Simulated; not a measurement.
# Br6SnCs2, revPBE: a self-consistent calculation at fixed positions

Program: an electronic-structure code (development build), plane waves with its own PAW datasets. The cell is a known structure type with other elements put in, at an estimated volume. It was generated, and needn't be a real material.

## Input

Lengths are in Å, energies in eV and positions fractional. Keys for the starting density, mixing and convergence are left out.

```yaml
crystal:
  lattice:
    - [0.0, 5.401014, 5.401014]
    - [5.401014, 0.0, 5.401014]
    - [5.401014, 5.401014, 0.0]
  atoms:
    - { symbol: Br, position: [0.74535, 0.25465, 0.25465] }
    - { symbol: Br, position: [0.25465, 0.74535, 0.25465] }
    - { symbol: Br, position: [0.25465, 0.74535, 0.74535] }
    - { symbol: Br, position: [0.74535, 0.25465, 0.74535] }
    - { symbol: Br, position: [0.25465, 0.25465, 0.74535] }
    - { symbol: Br, position: [0.74535, 0.74535, 0.25465] }
    - { symbol: Sn, position: [0.5, 0.5, 0.5] }
    - { symbol: Cs, position: [0.25, 0.25, 0.25] }
    - { symbol: Cs, position: [0.75, 0.75, 0.75] }
kpoints:
  mp_grid: { grid: [3, 3, 3], shift: [0.0, 0.0, 0.0] }
magnetization:
  spin_polarized: false
scf:
  occupations: { method: fermi_dirac, width: 0.022 }
  lower_state_search: "off"
hamiltonian:
  pseudopotentials: { kind: paw }
  xc: revpbe
basis:
  ecutwfc: 420
```

## Result

- Free energy: -34122.5806 eV per cell, -3791.3978 eV per atom (its zero depends on the PAW datasets)
- Energy extrapolated to zero smearing: -34122.5806 eV per cell
- Valence electrons: 74
- k-points at the start of the run: 4
- Spin: not polarised

Electrons near each atom are the smooth valence density's integral over a sphere (radii in Å: Br 1.40, Sn 1.40, Cs 1.40). The spheres may overlap, only waves up to 11 Å⁻¹ are summed, and the values aren't ionic charges.

| Atom | Electrons |
|---|---|
| Br 1 | 6.09 |
| Br 2 | 6.09 |
| Br 3 | 6.09 |
| Br 4 | 6.09 |
| Br 5 | 6.09 |
| Br 6 | 6.09 |
| Sn 7 | 12.11 |
| Cs 8 | 6.70 |
| Cs 9 | 6.70 |

Long-wave Fourier components of the smooth valence density, as its integral over the cell times exp(-iG·r), in electrons:

| h k l | d, Å | Re | Im |
|---|---|---|---|
| 0 0 1 | 6.237 | -12.9 | 0.00 |
| 0 1 0 | 6.237 | -12.9 | 0.00 |
| 1 0 0 | 6.237 | -12.9 | 0.00 |
| 1 1 1 | 6.237 | -12.9 | 0.00 |
| 0 1 1 | 5.401 | 9.75 | 0.00 |
| 1 0 1 | 5.401 | 9.75 | 0.00 |
| 1 1 0 | 5.401 | 9.75 | 0.00 |
| 0 1 -1 | 3.819 | 10.1 | 0.00 |
| 1 0 -1 | 3.819 | 10.1 | 0.00 |
| 1 1 2 | 3.819 | 10.1 | 0.00 |
| 1 2 1 | 3.819 | 10.1 | 0.00 |
| 1 -1 0 | 3.819 | 10.1 | 0.00 |
| 2 1 1 | 3.819 | 10.1 | 0.00 |
| 0 1 2 | 3.257 | -8.38 | 0.00 |

This state isn't known to be the ground state.
